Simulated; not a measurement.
# Ag2Cd4Ga2S8, a composed functional: a self-consistent calculation at fixed positions

Program: an electronic-structure code (development build), plane waves with its own PAW datasets. The cell is a known structure type with other elements put in, at an estimated volume, with no exact symmetry. It was generated, and needn't be a real material.

## Input

Lengths are in Å, energies in eV and positions fractional. Keys for the starting density, mixing and convergence are left out.

```yaml
crystal:
  lattice:
    - [7.9047309, -0.01194093, 0.05700802]
    - [-0.01018054, 7.01679979, -0.09876359]
    - [0.0462354, -0.09395251, 6.52559318]
  atoms:
    - { symbol: Ag, position: [0.983452, 0.346821, 0.521319] }
    - { symbol: Ag, position: [0.506469, 0.666305, 0.000975] }
    - { symbol: Cd, position: [0.247806, 0.826678, 0.51398] }
    - { symbol: Cd, position: [0.242547, 0.170392, 0.018203] }
    - { symbol: Cd, position: [0.751877, 0.813836, 0.504113] }
    - { symbol: Cd, position: [0.757701, 0.178661, 0.001865] }
    - { symbol: Ga, position: [0.502599, 0.326067, 0.519939] }
    - { symbol: Ga, position: [0.000811, 0.683271, 0.014912] }
    - { symbol: S, position: [0.279122, 0.165197, 0.399958] }
    - { symbol: S, position: [0.224696, 0.823737, 0.893338] }
    - { symbol: S, position: [0.739583, 0.150766, 0.408198] }
    - { symbol: S, position: [0.750156, 0.832327, 0.896305] }
    - { symbol: S, position: [0.997884, 0.67801, 0.362309] }
    - { symbol: S, position: [0.499339, 0.315425, 0.872767] }
    - { symbol: S, position: [0.51668, 0.642542, 0.396602] }
    - { symbol: S, position: [0.998496, 0.35287, 0.899199] }
kpoints:
  mp_grid: { grid: [3, 3, 3], shift: [0.0, 0.5, 0.0] }
magnetization:
  spin_polarized: false
scf:
  occupations: { method: fermi_dirac }
  lower_state_search: "off"
hamiltonian:
  pseudopotentials: { kind: paw }
  xc:
    exchange: { pbe: { weight: 1.0, kappa: 0.753, mu: 0.1037 } }
    correlation: pbesol
basis:
  ecutwfc: 420
```

## Result

- Free energy: -62195.1618 eV per cell, -3887.1976 eV per atom (its zero depends on the PAW datasets)
- Energy extrapolated to zero smearing: -62195.1616 eV per cell
- Valence electrons: 192
- k-points at the start of the run: 14
- Spin: not polarised

Electrons near each atom are the smooth valence density's integral over a sphere (radii in Å: Ag 1.40, Cd 1.40, Ga 1.40, S 1.32). The spheres may overlap, only waves up to 11 Å⁻¹ are summed, and the values aren't ionic charges.

| Atom | Electrons |
|---|---|
| Ag 1 | 18.07 |
| Ag 2 | 18.11 |
| Cd 3 | 18.81 |
| Cd 4 | 18.83 |
| Cd 5 | 19.01 |
| Cd 6 | 18.87 |
| Ga 7 | 12.24 |
| Ga 8 | 12.28 |
| S 9 | 5.37 |
| S 10 | 5.44 |
| S 11 | 5.36 |
| S 12 | 5.41 |
| S 13 | 5.49 |
| S 14 | 5.42 |
| S 15 | 5.40 |
| S 16 | 5.43 |

Long-wave Fourier components of the smooth valence density, as the integral over the cell of the density times exp(-iG·r), in electrons:

| h k l | d, Å | Re | Im |
|---|---|---|---|
| 1 0 0 | 7.904 | 1.70 | 3.55 |
| 0 1 0 | 7.015 | 3.14 | 1.84 |
| 0 0 1 | 6.523 | 0.08 | 2.52 |
| 1 -1 0 | 5.253 | -0.25 | 2.69 |
| 1 1 0 | 5.240 | 0.38 | -8.90 |
| 1 0 1 | 5.067 | -7.19 | -2.09 |
| 1 0 -1 | 4.996 | -5.69 | -1.26 |
| 0 1 -1 | 4.846 | 0.39 | -10.9 |
| 0 1 1 | 4.710 | 3.43 | -13.7 |
| 1 -1 1 | 4.154 | 5.41 | 0.39 |
| 1 1 -1 | 4.109 | 5.04 | -4.00 |
| 1 1 1 | 4.062 | 7.18 | 1.68 |
| 1 -1 -1 | 4.031 | 8.88 | 6.59 |
| 2 0 0 | 3.952 | -12.1 | 0.51 |

This state isn't known to be the ground state.
